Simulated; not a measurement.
# Sr2Pd6O8, r2SCAN: a self-consistent calculation at fixed positions

Program: an electronic-structure code (development build), plane waves with its own PAW datasets. The cell matches entry 1008074 of the Crystallography Open Database, at 0.964 times its volume per atom.

## Input

Lengths are in Å, energies in eV and positions fractional. Keys for the starting density, mixing and convergence are left out.

```yaml
crystal:
  lattice:
    - [5.7547887, 0.0, 0.0]
    - [0.0, 5.7547887, 0.0]
    - [0.0, 0.0, 5.7547887]
  atoms:
    - { symbol: Sr, position: [0.0, 0.0, 0.0] }
    - { symbol: Sr, position: [0.5, 0.5, 0.5] }
    - { symbol: Pd, position: [0.25, 0.0, 0.5] }
    - { symbol: Pd, position: [0.5, 0.75, 0.0] }
    - { symbol: Pd, position: [0.75, 0.0, 0.5] }
    - { symbol: Pd, position: [0.5, 0.25, 0.0] }
    - { symbol: Pd, position: [0.0, 0.5, 0.75] }
    - { symbol: Pd, position: [0.0, 0.5, 0.25] }
    - { symbol: O, position: [0.25, 0.25, 0.25] }
    - { symbol: O, position: [0.25, 0.75, 0.75] }
    - { symbol: O, position: [0.75, 0.75, 0.25] }
    - { symbol: O, position: [0.75, 0.25, 0.75] }
    - { symbol: O, position: [0.75, 0.75, 0.75] }
    - { symbol: O, position: [0.75, 0.25, 0.25] }
    - { symbol: O, position: [0.25, 0.25, 0.75] }
    - { symbol: O, position: [0.25, 0.75, 0.25] }
kpoints:
  mp_grid: { grid: [3, 3, 3], shift: [0.0, 0.0, 0.0] }
magnetization:
  spin_polarized: false
scf:
  occupations: { method: fermi_dirac, width: 0.085 }
  lower_state_search: "off"
hamiltonian:
  pseudopotentials: { kind: paw }
  xc: r2scan
basis:
  ecutwfc: 500
```

## Result

- Free energy: -53573.3874 eV per cell, -3348.3367 eV per atom (its zero depends on the PAW datasets)
- Energy extrapolated to zero smearing: -53573.3468 eV per cell
- Valence electrons: 176
- k-points at the start of the run: 4
- Spin: not polarised

Electrons near each atom are the smooth valence density's integral over a sphere (radii in Å: Sr 1.40, Pd 1.40, O 0.95). The spheres may overlap, only waves up to 11 Å⁻¹ are summed, and the values aren't ionic charges.

| Atom | Electrons |
|---|---|
| Sr 1 | 8.28 |
| Sr 2 | 8.28 |
| Pd 3 | 17.60 |
| Pd 4 | 17.60 |
| Pd 5 | 17.60 |
| Pd 6 | 17.60 |
| Pd 7 | 17.60 |
| Pd 8 | 17.60 |
| O 9 | 5.73 |
| O 10 | 5.73 |
| O 11 | 5.73 |
| O 12 | 5.73 |
| O 13 | 5.73 |
| O 14 | 5.73 |
| O 15 | 5.73 |
| O 16 | 5.73 |

Long-wave Fourier components of the smooth valence density, as its integral over the cell times exp(-iG·r), in electrons:

| h k l | d, Å | Re | Im |
|---|---|---|---|
| 0 1 1 | 4.069 | -15.2 | 0.00 |
| 0 1 -1 | 4.069 | -15.2 | 0.00 |
| 1 0 1 | 4.069 | -15.2 | 0.00 |
| 1 0 -1 | 4.069 | -15.2 | 0.00 |
| 1 1 0 | 4.069 | -15.2 | 0.00 |
| 1 -1 0 | 4.069 | -15.2 | 0.00 |
| 0 0 2 | 2.877 | -2.90 | 0.00 |
| 0 2 0 | 2.877 | -2.90 | 0.00 |
| 2 0 0 | 2.877 | -2.90 | 0.00 |
| 0 1 2 | 2.574 | 40.4 | 0.00 |
| 0 1 -2 | 2.574 | 40.4 | 0.00 |
| 0 2 1 | 2.574 | -40.4 | 0.00 |
| 0 2 -1 | 2.574 | -40.4 | 0.00 |
| 1 0 2 | 2.574 | -40.4 | 0.00 |

This state isn't known to be the ground state.
